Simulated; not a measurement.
# Pb4Se2O10, a composed functional: a self-consistent calculation at fixed positions

Program: an electronic-structure code (development build), plane waves with its own PAW datasets. The cell is a known structure type with other elements put in, at an estimated volume. It was generated, and needn't be a real material.

## Input

Lengths are in Å, energies in eV and positions fractional. Keys for the starting density, mixing and convergence are left out.

```yaml
crystal:
  lattice:
    - [0.0, 5.637856, 0.0]
    - [6.462222, -2.818928, 0.0]
    - [-2.334629, 2.818928, -6.165726]
  atoms:
    - { symbol: Pb, position: [0.293, 0.3966, 0.8174] }
    - { symbol: Pb, position: [0.2862, 0.8966, 0.3174] }
    - { symbol: Pb, position: [0.60829, 0.03743, 0.81365] }
    - { symbol: Pb, position: [0.61549, 0.53743, 0.31365] }
    - { symbol: Se, position: [0.9504, 0.7151, 0.8143] }
    - { symbol: Se, position: [0.9504, 0.2151, 0.3143] }
    - { symbol: O, position: [0.6899, 0.5059, 0.9485] }
    - { symbol: O, position: [0.8675, 0.0059, 0.4485] }
    - { symbol: O, position: [0.2527, 0.9067, 0.6845] }
    - { symbol: O, position: [0.9695, 0.4067, 0.1845] }
    - { symbol: O, position: [0.0897, 0.4762, 0.554] }
    - { symbol: O, position: [0.8325, 0.9762, 0.054] }
    - { symbol: O, position: [0.5915, 0.2369, 0.4457] }
    - { symbol: O, position: [0.1997, 0.7369, 0.9457] }
    - { symbol: O, position: [0.2958, 0.2092, 0.184] }
    - { symbol: O, position: [0.7294, 0.7092, 0.684] }
kpoints:
  mp_grid: { grid: [4, 3, 3], shift: [0.5, 0.0, 0.0] }
magnetization:
  spin_polarized: false
scf:
  occupations: { method: cold, width: 0.0192 }
  lower_state_search: "off"
hamiltonian:
  pseudopotentials: { kind: paw }
  xc: { exchange: { rpbe: 0.45, slater: 0.55 }, correlation: pbesol }
basis:
  ecutwfc: 420
```

## Result

- Free energy: -63229.2287 eV per cell, -3951.8268 eV per atom (its zero depends on the PAW datasets)
- Energy extrapolated to zero smearing: -63229.2287 eV per cell
- Valence electrons: 148
- k-points at the start of the run: 18
- Spin: not polarised

Electrons near each atom are the smooth valence density's integral over a sphere (radii in Å: Pb 1.40, Se 1.40, O 0.95). The spheres may overlap, only waves up to 11 Å⁻¹ are summed, and the values aren't ionic charges.

| Atom | Electrons |
|---|---|
| Pb 1 | 11.84 |
| Pb 2 | 11.84 |
| Pb 3 | 11.94 |
| Pb 4 | 11.94 |
| Se 5 | 16.14 |
| Se 6 | 16.14 |
| O 7 | 5.56 |
| O 8 | 5.56 |
| O 9 | 5.60 |
| O 10 | 5.60 |
| O 11 | 5.56 |
| O 12 | 5.56 |
| O 13 | 5.59 |
| O 14 | 5.59 |
| O 15 | 5.64 |
| O 16 | 5.64 |

Long-wave Fourier components of the smooth valence density, as the integral over the cell of the density times exp(-iG·r), in electrons:

| h k l | d, Å | Re | Im |
|---|---|---|---|
| 0 1 -1 | 5.370 | 21.3 | 11.6 |
| 1 0 0 | 4.992 | 12.8 | 5.73 |
| 1 -1 1 | 4.992 | 12.8 | -5.73 |
| 1 0 1 | 4.489 | 1.67 | -5.08 |
| 1 -1 0 | 4.489 | -1.67 | -5.08 |
| 0 1 1 | 3.709 | -28.3 | 4.88 |
| 1 0 -1 | 3.466 | -0.86 | 2.30 |
| 1 -1 2 | 3.466 | 0.86 | 2.30 |
| 1 1 0 | 3.422 | -0.99 | 2.18 |
| 1 -2 1 | 3.422 | 0.99 | 2.18 |
| 0 0 2 | 3.083 | -26.6 | 30.2 |
| 1 1 -1 | 3.022 | 27.5 | 31.2 |
| 1 -2 2 | 3.022 | 27.5 | -31.2 |
| 0 2 0 | 3.022 | 2.42 | 2.92 |

This state isn't known to be the ground state.
